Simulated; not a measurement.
# Ni4Y4F4, PBE: a self-consistent calculation at fixed positions

Program: an electronic-structure code (development build), plane waves with its own PAW datasets. The cell is a known structure type with other elements put in, then strained and with its atoms displaced. It was generated, and needn't be a real material.

## Input

Lengths are in Å, energies in eV and positions fractional. Keys for the starting density, mixing and convergence are left out.

```yaml
crystal:
  lattice:
    - [9.253883, 0.090354, 0.125156]
    - [0.057556, 5.777112, 0.062247]
    - [0.051517, 0.040223, 3.815152]
  atoms:
    - { symbol: Ni, position: [0.416036, 0.237001, 0.249097] }
    - { symbol: Ni, position: [0.579501, 0.765484, 0.752715] }
    - { symbol: Ni, position: [0.928665, 0.261368, 0.252559] }
    - { symbol: Ni, position: [0.076456, 0.731762, 0.740481] }
    - { symbol: "Y", position: [0.172806, 0.030248, 0.252097] }
    - { symbol: "Y", position: [0.839567, 0.965947, 0.753258] }
    - { symbol: "Y", position: [0.663608, 0.471868, 0.257253] }
    - { symbol: "Y", position: [0.337605, 0.53672, 0.751715] }
    - { symbol: F, position: [0.471581, 0.095647, 0.747924] }
    - { symbol: F, position: [0.532322, 0.902856, 0.240343] }
    - { symbol: F, position: [0.96846, 0.404289, 0.771646] }
    - { symbol: F, position: [0.034455, 0.595958, 0.237911] }
kpoints:
  mp_grid: { grid: [2, 3, 5], shift: [0.5, 0.5, 0.5] }
magnetization:
  spin_polarized: false
scf:
  occupations: { method: fermi_dirac }
  lower_state_search: "off"
hamiltonian:
  pseudopotentials: { kind: paw }
  xc: pbe
basis:
  ecutwfc: 420
```

## Result

- Free energy: -41984.4951 eV per cell, -3498.7079 eV per atom (its zero depends on the PAW datasets)
- Energy extrapolated to zero smearing: -41984.3781 eV per cell
- Valence electrons: 144
- k-points at the start of the run: 15
- Spin: not polarised

Electrons near each atom are the smooth valence density's integral over a sphere (radii in Å: Ni 1.38, Y 1.40, F 0.96). The spheres may overlap, only waves up to 11 Å⁻¹ are summed, and the values aren't ionic charges.

| Atom | Electrons |
|---|---|
| Ni 1 | 17.75 |
| Ni 2 | 17.78 |
| Ni 3 | 17.75 |
| Ni 4 | 17.76 |
| Y 5 | 8.99 |
| Y 6 | 8.98 |
| Y 7 | 8.97 |
| Y 8 | 9.01 |
| F 9 | 6.69 |
| F 10 | 6.69 |
| F 11 | 6.69 |
| F 12 | 6.69 |

Long-wave Fourier components of the smooth valence density, as its integral over the cell times exp(-iG·r), in electrons:

| h k l | d, Å | Re | Im |
|---|---|---|---|
| 1 0 0 | 9.250 | 0.36 | -1.24 |
| 0 1 0 | 5.775 | -0.14 | 0.62 |
| 1 1 0 | 4.942 | -10.8 | -0.34 |
| 1 -1 0 | 4.857 | -8.19 | 0.78 |
| 2 0 0 | 4.625 | 44.0 | 0.01 |
| 0 0 1 | 3.813 | 0.50 | -0.04 |
| 2 1 0 | 3.645 | 49.4 | 0.62 |
| 2 -1 0 | 3.577 | -50.3 | 1.01 |
| 1 0 1 | 3.559 | -1.87 | 0.28 |
| 1 0 -1 | 3.493 | 1.37 | 0.53 |
| 0 1 1 | 3.213 | -48.5 | -0.62 |
| 0 1 -1 | 3.152 | 47.3 | 0.01 |
| 3 0 0 | 3.083 | 3.83 | 0.99 |
| 1 1 1 | 3.067 | -18.9 | -0.17 |

This state isn't known to be the ground state.
